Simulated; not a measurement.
# Na3O6Rh3, a composed functional: a self-consistent calculation at fixed positions

Program: an electronic-structure code (development build), plane waves with its own PAW datasets. The cell is a slab in vacuum. It was generated, and needn't be a real material.

## Input

Lengths are in Å, energies in eV and positions fractional. Keys for the starting density, mixing and convergence are left out.

```yaml
crystal:
  lattice:
    - [3.075306, 0.0, 0.0]
    - [-1.504322, -5.209754, 0.0]
    - [0.0, 0.0, 24.12188786]
  atoms:
    - { symbol: Na, position: [0.200391, 0.014324, 0.38247626] }
    - { symbol: Na, position: [0.565826, 0.91464, 0.48435618] }
    - { symbol: Na, position: [0.084181, 0.813943, 0.59405149] }
    - { symbol: O, position: [0.487944, 0.617131, 0.39517191] }
    - { symbol: O, position: [0.9986, 0.645828, 0.52145317] }
    - { symbol: O, position: [0.392723, 0.435817, 0.61762574] }
    - { symbol: O, position: [0.873267, 0.263014, 0.35237706] }
    - { symbol: O, position: [0.381388, 0.186906, 0.46819168] }
    - { symbol: O, position: [0.786498, 0.096443, 0.57124265] }
    - { symbol: Rh, position: [0.821955, 0.40954, 0.4341761] }
    - { symbol: Rh, position: [0.379385, 0.371404, 0.5407307] }
    - { symbol: Rh, position: [0.821137, 0.234594, 0.64762294] }
kpoints:
  mp_grid: { grid: [6, 4, 1], shift: [0.0, 0.5, 0.0] }
magnetization:
  spin_polarized: false
scf:
  occupations: { method: cold, width: 0.0379 }
  lower_state_search: "off"
hamiltonian:
  pseudopotentials: { kind: paw }
  xc: { exchange: r2scan, correlation: pbe }
efield:
  axis: 3
  dipole_correction: true
basis:
  ecutwfc: 500
```

## Result

- Free energy: -27111.0746 eV per cell, -2259.2562 eV per atom (its zero depends on the PAW datasets)
- Energy extrapolated to zero smearing: -27111.0748 eV per cell
- Valence electrons: 114
- k-points at the start of the run: 12
- Spin: not polarised

Electrons near each atom are the smooth valence density's integral over a sphere (radii in Å: Na 1.40, O 0.95, Rh 1.40). The spheres may overlap, only waves up to 11 Å⁻¹ are summed, and the values aren't ionic charges.

| Atom | Electrons |
|---|---|
| Na 1 | 8.65 |
| Na 2 | 9.23 |
| Na 3 | 8.85 |
| O 4 | 5.54 |
| O 5 | 5.67 |
| O 6 | 5.78 |
| O 7 | 5.42 |
| O 8 | 5.95 |
| O 9 | 5.69 |
| Rh 10 | 16.75 |
| Rh 11 | 16.57 |
| Rh 12 | 16.40 |

Long-wave Fourier components of the smooth valence density, as its integral over the cell times exp(-iG·r), in electrons:

| h k l | d, Å | Re | Im |
|---|---|---|---|
| 0 0 1 | 24.122 | -94.6 | 6.79 |
| 0 0 2 | 12.061 | 48.7 | -7.79 |
| 0 0 3 | 8.041 | -3.11 | 2.70 |
| 0 0 4 | 6.030 | -20.0 | 3.25 |
| 0 1 0 | 5.210 | -8.99 | -29.3 |
| 0 1 1 | 5.092 | 14.5 | 21.1 |
| 0 1 -1 | 5.092 | 3.12 | 21.2 |
| 0 0 5 | 4.824 | 17.6 | -4.48 |
| 0 1 2 | 4.783 | -13.8 | -3.72 |
| 0 1 -2 | 4.783 | -2.13 | -3.12 |
| 0 1 3 | 4.372 | 5.71 | -8.70 |
| 0 1 -3 | 4.372 | 5.83 | -11.2 |
| 0 0 6 | 4.020 | -2.80 | 0.10 |
| 0 1 4 | 3.942 | 5.04 | 7.62 |

This state isn't known to be the ground state.
